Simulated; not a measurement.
# Cu2Si, PBE +U: a self-consistent calculation at fixed positions

Program: an electronic-structure code (development build), plane waves with its own PAW datasets. The cell is a crystal's, with a point defect. It was generated, and needn't be a real material.

## Input

Lengths are in Å, energies in eV and positions fractional. Keys for the starting density, mixing and convergence are left out.

```yaml
crystal:
  lattice:
    - [-1.980252, 1.975858, 2.558122]
    - [1.970064, -1.971451, 2.546575]
    - [1.98281, 1.974009, -2.554635]
  atoms:
    - { symbol: Cu, position: [0.002372, 0.997025, 0.007966], spin: 1.0 }
    - { symbol: Cu, position: [0.750051, 0.241812, 0.48423], spin: 1.0 }
    - { symbol: Si, position: [0.269651, 0.761295, 0.524745] }
kpoints:
  mp_grid: { grid: [6, 6, 6], shift: [0.5, 0.5, 0.0] }
magnetization:
  spin_polarized: true
scf:
  occupations: { method: gaussian, width: 0.0114 }
hamiltonian:
  pseudopotentials: { kind: paw }
  xc: pbe
  hubbard:
    sites: [{ species: Cu, l: d, u_eff: 5.5 }]
    projectors: all-electron-ortho-atomic
basis:
  ecutwfc: 420
```

## Result

- Free energy: -13884.3138 eV per cell, -4628.1046 eV per atom (its zero depends on the PAW datasets)
- Energy extrapolated to zero smearing: -13884.3138 eV per cell
- Valence electrons: 42
- k-points at the start of the run: 108
- Spin: collinear, with every site's spin moment under 0.01 μB

Electrons near each atom are the smooth valence density's integral over a sphere (radii in Å: Cu 1.40, Si 1.40). The spheres may overlap, only waves up to 11 Å⁻¹ are summed, and the values aren't ionic charges.

| Atom | Electrons |
|---|---|
| Cu 1 | 19.31 |
| Cu 2 | 18.91 |
| Si 3 | 3.45 |

Long-wave Fourier components of the smooth valence density, as the integral over the cell of the density times exp(-iG·r), in electrons:

| h k l | d, Å | Re | Im |
|---|---|---|---|
| 1 0 -1 | 3.131 | 13.3 | -13.1 |
| 1 0 0 | 3.127 | 14.7 | 13.5 |
| 0 1 -1 | 3.121 | 15.6 | 14.7 |
| 0 1 0 | 3.119 | 15.7 | -13.4 |
| 0 0 1 | 2.796 | -0.75 | -1.98 |
| 1 -1 0 | 2.792 | -0.80 | 0.30 |
| 1 1 -1 | 2.552 | -0.54 | 1.40 |
| 1 -1 -1 | 1.976 | 22.4 | -1.51 |
| 1 -1 1 | 1.975 | 22.4 | -0.41 |
| 2 0 -1 | 1.888 | 21.5 | -0.86 |
| 1 1 -2 | 1.887 | 21.4 | -0.47 |
| 1 1 0 | 1.883 | 21.5 | 0.60 |
| 0 2 -1 | 1.880 | 21.5 | 0.98 |
| 1 0 -2 | 1.673 | 11.5 | 10.5 |

This state isn't known to be the ground state.
